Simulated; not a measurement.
# Yb2Fe2Cl12, PBE: a self-consistent calculation at fixed positions

Program: an electronic-structure code (development build), plane waves with its own PAW datasets. The cell is a known structure type with other elements put in, then strained and with its atoms displaced. It was generated, and needn't be a real material.

## Input

Lengths are in Å, energies in eV and positions fractional. Keys for the starting density, mixing and convergence are left out.

```yaml
crystal:
  lattice:
    - [3.121533, 5.516593, 0.00232]
    - [-3.222064, 5.574635, 0.003591]
    - [-0.002384, 0.006401, 11.537121]
  atoms:
    - { symbol: Yb, position: [0.637276, 0.681338, 0.743423] }
    - { symbol: Yb, position: [0.348034, 0.305342, 0.25676] }
    - { symbol: Fe, position: [0.977185, 0.969413, 0.760003] }
    - { symbol: Fe, position: [0.987533, 0.016533, 0.241801] }
    - { symbol: Cl, position: [0.37635, 0.987955, 0.627536] }
    - { symbol: Cl, position: [0.713402, 0.347845, 0.633765] }
    - { symbol: Cl, position: [0.967055, 0.693165, 0.632844] }
    - { symbol: Cl, position: [0.716502, 0.028172, 0.876025] }
    - { symbol: Cl, position: [0.011304, 0.302538, 0.861668] }
    - { symbol: Cl, position: [0.327594, 0.687004, 0.876127] }
    - { symbol: Cl, position: [0.680246, 0.009748, 0.376488] }
    - { symbol: Cl, position: [0.335258, 0.636689, 0.377525] }
    - { symbol: Cl, position: [0.005668, 0.30659, 0.368868] }
    - { symbol: Cl, position: [0.322761, 0.026366, 0.127618] }
    - { symbol: Cl, position: [0.05148, 0.678762, 0.133051] }
    - { symbol: Cl, position: [0.681453, 0.281314, 0.121196] }
kpoints:
  mp_grid: { grid: [4, 3, 2], shift: [0.5, 0.5, 0.0] }
magnetization:
  spin_polarized: false
scf:
  occupations: { method: fermi_dirac }
  lower_state_search: "off"
hamiltonian:
  pseudopotentials: { kind: paw }
  xc: pbe
basis:
  ecutwfc: 420
```

## Result

- Free energy: -49520.8617 eV per cell, -3095.0539 eV per atom (its zero depends on the PAW datasets)
- Energy extrapolated to zero smearing: -49520.4007 eV per cell
- Valence electrons: 164
- k-points at the start of the run: 12
- Spin: not polarised

Electrons near each atom are the smooth valence density's integral over a sphere (radii in Å: Yb 1.40, Fe 1.40, Cl 1.28). The spheres may overlap, only waves up to 11 Å⁻¹ are summed, and the values aren't ionic charges.

| Atom | Electrons |
|---|---|
| Yb 1 | 22.38 |
| Yb 2 | 22.25 |
| Fe 3 | 15.61 |
| Fe 4 | 15.27 |
| Cl 5 | 6.29 |
| Cl 6 | 6.26 |
| Cl 7 | 6.22 |
| Cl 8 | 6.30 |
| Cl 9 | 6.14 |
| Cl 10 | 6.21 |
| Cl 11 | 6.21 |
| Cl 12 | 6.17 |
| Cl 13 | 6.20 |
| Cl 14 | 6.23 |
| Cl 15 | 6.20 |
| Cl 16 | 6.21 |

Long-wave Fourier components of the smooth valence density, as its integral over the cell times exp(-iG·r), in electrons:

| h k l | d, Å | Re | Im |
|---|---|---|---|
| 0 0 1 | 11.537 | -0.14 | 0.58 |
| 0 0 2 | 5.769 | -73.1 | 0.34 |
| 0 1 0 | 5.550 | 16.0 | -2.22 |
| 1 1 0 | 5.545 | 11.4 | 4.03 |
| 1 0 0 | 5.463 | 5.33 | 3.00 |
| 0 1 1 | 5.003 | -38.5 | -3.52 |
| 1 1 1 | 5.000 | 39.8 | 3.95 |
| 0 1 -1 | 4.999 | 47.1 | 0.46 |
| 1 1 -1 | 4.996 | -27.9 | 0.57 |
| 1 0 1 | 4.938 | -32.3 | -3.03 |
| 1 0 -1 | 4.937 | 39.7 | -1.54 |
| 0 1 2 | 4.001 | -5.87 | -0.36 |
| 1 1 2 | 4.000 | -8.88 | 2.53 |
| 0 1 -2 | 3.998 | -14.4 | 0.59 |

This state isn't known to be the ground state.
